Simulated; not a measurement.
# Si2Cu2Te2, r2SCAN: a self-consistent calculation at fixed positions

Program: an electronic-structure code (development build), plane waves with its own PAW datasets. The cell is a known structure type with other elements put in, at an estimated volume. It was generated, and needn't be a real material.

## Input

Lengths are in Å, energies in eV and positions fractional. Keys for the starting density, mixing and convergence are left out.

```yaml
crystal:
  lattice:
    - [3.59223602, 0.0, 0.0]
    - [0.0, 3.59223602, 0.0]
    - [0.0, 0.0, 9.24232156]
  atoms:
    - { symbol: Si, position: [0.0, 0.0, 0.0] }
    - { symbol: Si, position: [0.5, 0.5, 0.0] }
    - { symbol: Cu, position: [0.0, 0.5, 0.225] }
    - { symbol: Cu, position: [0.5, 0.0, 0.775] }
    - { symbol: Te, position: [0.0, 0.5, 0.636] }
    - { symbol: Te, position: [0.5, 0.0, 0.364] }
kpoints:
  mp_grid: { grid: [5, 5, 2], shift: [0.0, 0.0, 0.0] }
magnetization:
  spin_polarized: false
scf:
  occupations: { method: fermi_dirac, width: 0.0133 }
  lower_state_search: "off"
hamiltonian:
  pseudopotentials: { kind: paw }
  xc: r2scan
basis:
  ecutwfc: 500
```

## Result

- Free energy: -28527.6561 eV per cell, -4754.6094 eV per atom (its zero depends on the PAW datasets)
- Energy extrapolated to zero smearing: -28527.6534 eV per cell
- Valence electrons: 78
- k-points at the start of the run: 12
- Spin: not polarised

Electrons near each atom are the smooth valence density's integral over a sphere (radii in Å: Si 1.40, Cu 1.40, Te 1.40). The spheres may overlap, only waves up to 11 Å⁻¹ are summed, and the values aren't ionic charges.

| Atom | Electrons |
|---|---|
| Si 1 | 3.26 |
| Si 2 | 3.26 |
| Cu 3 | 18.37 |
| Cu 4 | 18.37 |
| Te 5 | 13.95 |
| Te 6 | 13.95 |

Long-wave Fourier components of the smooth valence density, as its integral over the cell times exp(-iG·r), in electrons:

| h k l | d, Å | Re | Im |
|---|---|---|---|
| 0 0 1 | 9.242 | -6.91 | 0.00 |
| 0 0 2 | 4.621 | -30.7 | 0.00 |
| 0 1 1 | 3.348 | 0.00 | 14.6 |
| 0 1 -1 | 3.348 | 0.00 | -14.6 |
| 1 0 1 | 3.348 | 0.00 | -14.6 |
| 1 0 -1 | 3.348 | 0.00 | 14.6 |
| 0 0 3 | 3.081 | 4.92 | 0.00 |
| 0 1 2 | 2.836 | 0.00 | 26.4 |
| 0 1 -2 | 2.836 | 0.00 | -26.4 |
| 1 0 2 | 2.836 | 0.00 | -26.4 |
| 1 0 -2 | 2.836 | 0.00 | 26.4 |
| 1 1 0 | 2.540 | -41.7 | 0.00 |
| 1 -1 0 | 2.540 | -41.7 | 0.00 |
| 1 1 1 | 2.449 | 6.74 | 0.00 |

This state isn't known to be the ground state.
